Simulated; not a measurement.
# RbH, PBEsol: a self-consistent calculation at fixed positions

Program: an electronic-structure code (development build), plane waves with its own PAW datasets. The cell matches entry 9008709 of the Crystallography Open Database, at 0.968 times its volume per atom.

## Input

Lengths are in Å, energies in eV and positions fractional. Keys for the starting density, mixing and convergence are left out.

```yaml
crystal:
  lattice:
    - [0.0, 2.985784, 2.985784]
    - [2.985784, 0.0, 2.985784]
    - [2.985784, 2.985784, 0.0]
  atoms:
    - { symbol: Rb, position: [0.0, 0.0, 0.0] }
    - { symbol: H, position: [0.5, 0.5, 0.5] }
kpoints:
  mp_grid: { grid: [5, 5, 5], shift: [0.0, 0.0, 0.0] }
magnetization:
  spin_polarized: false
scf:
  occupations: { method: fermi_dirac }
  lower_state_search: "off"
hamiltonian:
  pseudopotentials: { kind: paw }
  xc: pbesol
basis:
  ecutwfc: 420
```

## Result

- Free energy: -3232.9718 eV per cell, -1616.4859 eV per atom (its zero depends on the PAW datasets)
- Energy extrapolated to zero smearing: -3232.9718 eV per cell
- Valence electrons: 10
- k-points at the start of the run: 10
- Spin: not polarised

Electrons near each atom are the smooth valence density's integral over a sphere (radii in Å: Rb 1.40, H 0.66). The spheres may overlap, only waves up to 11 Å⁻¹ are summed, and the values aren't ionic charges.

| Atom | Electrons |
|---|---|
| Rb 1 | 7.45 |
| H 2 | 0.58 |

Long-wave Fourier components of the smooth valence density, as its integral over the cell times exp(-iG·r), in electrons:

| h k l | d, Å | Re | Im |
|---|---|---|---|
| 0 1 0 | 3.448 | 3.96 | 0.00 |
| 1 0 0 | 3.448 | 3.96 | 0.00 |
| 0 0 1 | 3.448 | 3.96 | 0.00 |
| 1 1 1 | 3.448 | 3.96 | 0.00 |
| 0 1 1 | 2.986 | 5.00 | 0.00 |
| 1 0 1 | 2.986 | 5.00 | 0.00 |
| 1 1 0 | 2.986 | 5.00 | 0.00 |
| 0 1 -1 | 2.111 | 2.61 | 0.00 |
| 1 0 -1 | 2.111 | 2.61 | 0.00 |
| 1 1 2 | 2.111 | 2.61 | 0.00 |
| 1 2 1 | 2.111 | 2.61 | 0.00 |
| 1 -1 0 | 2.111 | 2.61 | 0.00 |
| 2 1 1 | 2.111 | 2.61 | 0.00 |
| 0 1 2 | 1.800 | 0.94 | 0.00 |

This state isn't known to be the ground state.
